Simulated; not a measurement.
# Cs4Sn2As4, PBE: a self-consistent calculation at fixed positions

Program: an electronic-structure code (development build), plane waves with its own PAW datasets. The cell is strained, with displaced atoms. It was generated, and needn't be a real material.

## Input

Lengths are in Å, energies in eV and positions fractional. Keys for the starting density, mixing and convergence are left out.

```yaml
crystal:
  lattice:
    - [0.010376, -0.046783, 6.930813]
    - [7.156597, -4.003012, 3.502359]
    - [7.039743, 3.801195, -3.480485]
  atoms:
    - { symbol: Cs, position: [0.340423, 0.030184, 0.704441] }
    - { symbol: Cs, position: [0.652468, 0.018739, 0.299189] }
    - { symbol: Cs, position: [0.131102, 0.705321, 0.004578] }
    - { symbol: Cs, position: [0.840743, 0.29817, 0.978099] }
    - { symbol: Sn, position: [0.276653, 0.505864, 0.497869] }
    - { symbol: Sn, position: [0.74064, 0.512319, 0.469589] }
    - { symbol: As, position: [0.307697, 0.773567, 0.413518] }
    - { symbol: As, position: [0.656607, 0.232446, 0.566867] }
    - { symbol: As, position: [0.172749, 0.444694, 0.755643] }
    - { symbol: As, position: [0.823117, 0.557811, 0.23347] }
kpoints:
  mp_grid: { grid: [4, 3, 3], shift: [0.0, 0.5, 0.5] }
magnetization:
  spin_polarized: false
scf:
  occupations: { method: fermi_dirac }
  lower_state_search: "off"
hamiltonian:
  pseudopotentials: { kind: paw }
  xc: pbe
basis:
  ecutwfc: 420
```

## Result

- Free energy: -54159.2124 eV per cell, -5415.9212 eV per atom (its zero depends on the PAW datasets)
- Energy extrapolated to zero smearing: -54159.2115 eV per cell
- Valence electrons: 124
- k-points at the start of the run: 19
- Spin: not polarised

Electrons near each atom are the smooth valence density's integral over a sphere (radii in Å: Cs 1.40, Sn 1.40, As 1.40). The spheres may overlap, only waves up to 11 Å⁻¹ are summed, and the values aren't ionic charges.

| Atom | Electrons |
|---|---|
| Cs 1 | 6.70 |
| Cs 2 | 6.69 |
| Cs 3 | 6.70 |
| Cs 4 | 6.70 |
| Sn 5 | 12.48 |
| Sn 6 | 12.42 |
| As 7 | 14.15 |
| As 8 | 14.13 |
| As 9 | 14.06 |
| As 10 | 14.20 |

Long-wave Fourier components of the smooth valence density, as its integral over the cell times exp(-iG·r), in electrons:

| h k l | d, Å | Re | Im |
|---|---|---|---|
| 0 1 1 | 7.096 | 35.7 | 2.22 |
| 0 1 0 | 6.886 | -37.3 | -0.56 |
| 0 0 1 | 6.726 | -37.1 | -3.10 |
| 1 1 0 | 6.234 | 4.46 | 3.39 |
| 1 0 -1 | 6.221 | 0.03 | 1.56 |
| 1 1 -1 | 5.202 | 3.01 | 0.17 |
| 1 0 0 | 5.133 | -1.88 | -0.54 |
| 1 2 0 | 4.238 | 22.2 | 2.52 |
| 1 -1 -1 | 4.192 | 24.2 | -0.65 |
| 1 0 -2 | 4.154 | -20.5 | 0.96 |
| 1 1 1 | 4.127 | -29.5 | -4.85 |
| 0 2 1 | 4.090 | -21.3 | 0.90 |
| 0 1 2 | 3.989 | -22.4 | -2.05 |
| 1 2 1 | 3.912 | 7.62 | -4.16 |

This state isn't known to be the ground state.
